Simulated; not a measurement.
# RePdO6Sr2, RPBE +U: a self-consistent calculation at fixed positions

Program: an electronic-structure code (development build), plane waves with its own PAW datasets. The cell is a slab in vacuum. It was generated, and needn't be a real material.

## Input

Lengths are in Å, energies in eV and positions fractional. Keys for the starting density, mixing and convergence are left out.

```yaml
crystal:
  lattice:
    - [5.732725, 0.0, 0.0]
    - [-2.86737, 5.006845, 0.0]
    - [0.0, 0.0, 14.478277]
  atoms:
    - { symbol: Re, position: [0.561194, 0.470626, 0.019831] }
    - { symbol: Pd, position: [0.199844, 0.787872, 0.201312] }
    - { symbol: O, position: [0.560698, 0.969548, 0.270205] }
    - { symbol: O, position: [0.09577, 0.028754, 0.280892] }
    - { symbol: O, position: [0.806899, 0.660328, 0.112047] }
    - { symbol: O, position: [0.348088, 0.60042, 0.116711] }
    - { symbol: O, position: [0.971198, 0.417122, 0.281775] }
    - { symbol: O, position: [0.396007, 0.140041, 0.118646] }
    - { symbol: Sr, position: [0.829961, 0.118962, 0.119566] }
    - { symbol: Sr, position: [0.528427, 0.442942, 0.267679] }
kpoints:
  mp_grid: { grid: [4, 4, 1], shift: [0.0, 0.0, 0.0] }
magnetization:
  spin_polarized: false
scf:
  occupations: { method: fermi_dirac }
  lower_state_search: "off"
hamiltonian:
  pseudopotentials: { kind: paw }
  xc: rpbe
  hubbard:
    projectors: all-electron-ortho-atomic
    sites:
      - { species: Pd, l: d, u_eff: 2.27 }
      - { species: Re, l: d, u_eff: 3.55 }
basis:
  ecutwfc: 420
```

## Result

- Free energy: -28365.2603 eV per cell, -2836.5260 eV per atom (its zero depends on the PAW datasets)
- Energy extrapolated to zero smearing: -28365.1108 eV per cell
- Valence electrons: 89
- k-points at the start of the run: 10
- Spin: not polarised

Electrons near each atom are the smooth valence density's integral over a sphere (radii in Å: Re 1.40, Pd 1.40, O 0.95, Sr 1.40). The spheres may overlap, only waves up to 11 Å⁻¹ are summed, and the values aren't ionic charges.

| Atom | Electrons |
|---|---|
| Re 1 | 13.51 |
| Pd 2 | 17.26 |
| O 3 | 5.43 |
| O 4 | 5.41 |
| O 5 | 5.67 |
| O 6 | 5.55 |
| O 7 | 5.37 |
| O 8 | 5.56 |
| Sr 9 | 8.02 |
| Sr 10 | 8.01 |

Eigenvalues of the Hubbard occupation matrices (for one spin):

- Re 1 5d: 0.23 0.25 0.35 0.92 0.97
- Pd 2 4d: 0.63 0.67 0.96 0.97 0.98

Long-wave Fourier components of the smooth valence density, as its integral over the cell times exp(-iG·r), in electrons:

| h k l | d, Å | Re | Im |
|---|---|---|---|
| 0 0 1 | 14.478 | 35.7 | -64.2 |
| 0 0 2 | 7.239 | -22.6 | -30.7 |
| 0 1 0 | 5.007 | -7.11 | 6.19 |
| 1 -1 0 | 4.976 | -0.57 | -12.7 |
| 1 0 0 | 4.975 | -10.4 | -5.29 |
| 0 0 3 | 4.826 | -4.53 | 6.46 |
| 0 1 1 | 4.732 | -2.05 | 0.10 |
| 0 1 -1 | 4.732 | -16.9 | 5.05 |
| 1 -1 1 | 4.705 | -0.56 | 1.99 |
| 1 -1 -1 | 4.705 | 14.0 | -15.5 |
| 1 0 1 | 4.705 | -20.9 | 3.08 |
| 1 0 -1 | 4.705 | -1.86 | 1.89 |
| 0 1 2 | 4.118 | -4.89 | -7.88 |
| 0 1 -2 | 4.118 | -20.7 | -7.91 |

This state isn't known to be the ground state.
